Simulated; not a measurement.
# CoGeCa3, HSE06: a self-consistent calculation at fixed positions

Program: an electronic-structure code (development build), plane waves with its own PAW datasets. The cell is a known structure type with other elements put in, at an estimated volume. It was generated, and needn't be a real material.

## Input

Lengths are in Å, energies in eV and positions fractional. Keys for the starting density, mixing and convergence are left out.

```yaml
crystal:
  lattice:
    - [4.841323, 0.0, 0.0]
    - [0.0, 4.841323, 0.0]
    - [0.0, 0.0, 4.841323]
  atoms:
    - { symbol: Co, position: [0.5, 0.5, 0.5] }
    - { symbol: Ge, position: [0.0, 0.0, 0.0] }
    - { symbol: Ca, position: [0.0, 0.5, 0.5] }
    - { symbol: Ca, position: [0.5, 0.0, 0.5] }
    - { symbol: Ca, position: [0.5, 0.5, 0.0] }
kpoints:
  mp_grid: { grid: [2, 2, 2], shift: [0, 0, 0] }
magnetization:
  spin_polarized: false
scf:
  occupations: { method: fermi_dirac }
hamiltonian:
  pseudopotentials: { kind: paw }
  xc: hse06
basis:
  ecutwfc: 420
```

## Result

The hybrid ran on the mesh above. Its free energy and density were then corrected to a 4×4×4 mesh, by adding the change that a PBE run showed between the two meshes.

- Free energy: -14870.2648 eV per cell, -2974.0530 eV per atom (its zero depends on the PAW datasets)
- Valence electrons: 61
- k-points at the start of the run: 4
- Spin: not polarised

Electrons near each atom are the smooth valence density's integral over a sphere (radii in Å: Co 1.39, Ge 1.40, Ca 1.40). The spheres may overlap, only waves up to 11 Å⁻¹ are summed, and the values aren't ionic charges.

| Atom | Electrons |
|---|---|
| Co 1 | 17.13 |
| Ge 2 | 12.64 |
| Ca 3 | 8.70 |
| Ca 4 | 8.70 |
| Ca 5 | 8.70 |

Long-wave Fourier components of the smooth valence density, as its integral over the cell times exp(-iG·r), in electrons:

| h k l | d, Å | Re | Im |
|---|---|---|---|
| 0 0 1 | 4.841 | -10.9 | 0.00 |
| 0 1 0 | 4.841 | -10.9 | 0.00 |
| 1 0 0 | 4.841 | -10.9 | 0.00 |
| 0 1 1 | 3.423 | 17.8 | 0.00 |
| 0 1 -1 | 3.423 | 17.8 | 0.00 |
| 1 0 1 | 3.423 | 17.8 | 0.00 |
| 1 0 -1 | 3.423 | 17.8 | 0.00 |
| 1 1 0 | 3.423 | 17.8 | 0.00 |
| 1 -1 0 | 3.423 | 17.8 | 0.00 |
| 1 1 1 | 2.795 | 12.8 | 0.00 |
| 1 1 -1 | 2.795 | 12.8 | 0.00 |
| 1 -1 1 | 2.795 | 12.8 | 0.00 |
| 1 -1 -1 | 2.795 | 12.8 | 0.00 |
| 0 0 2 | 2.421 | 33.3 | 0.00 |

This state isn't known to be the ground state.
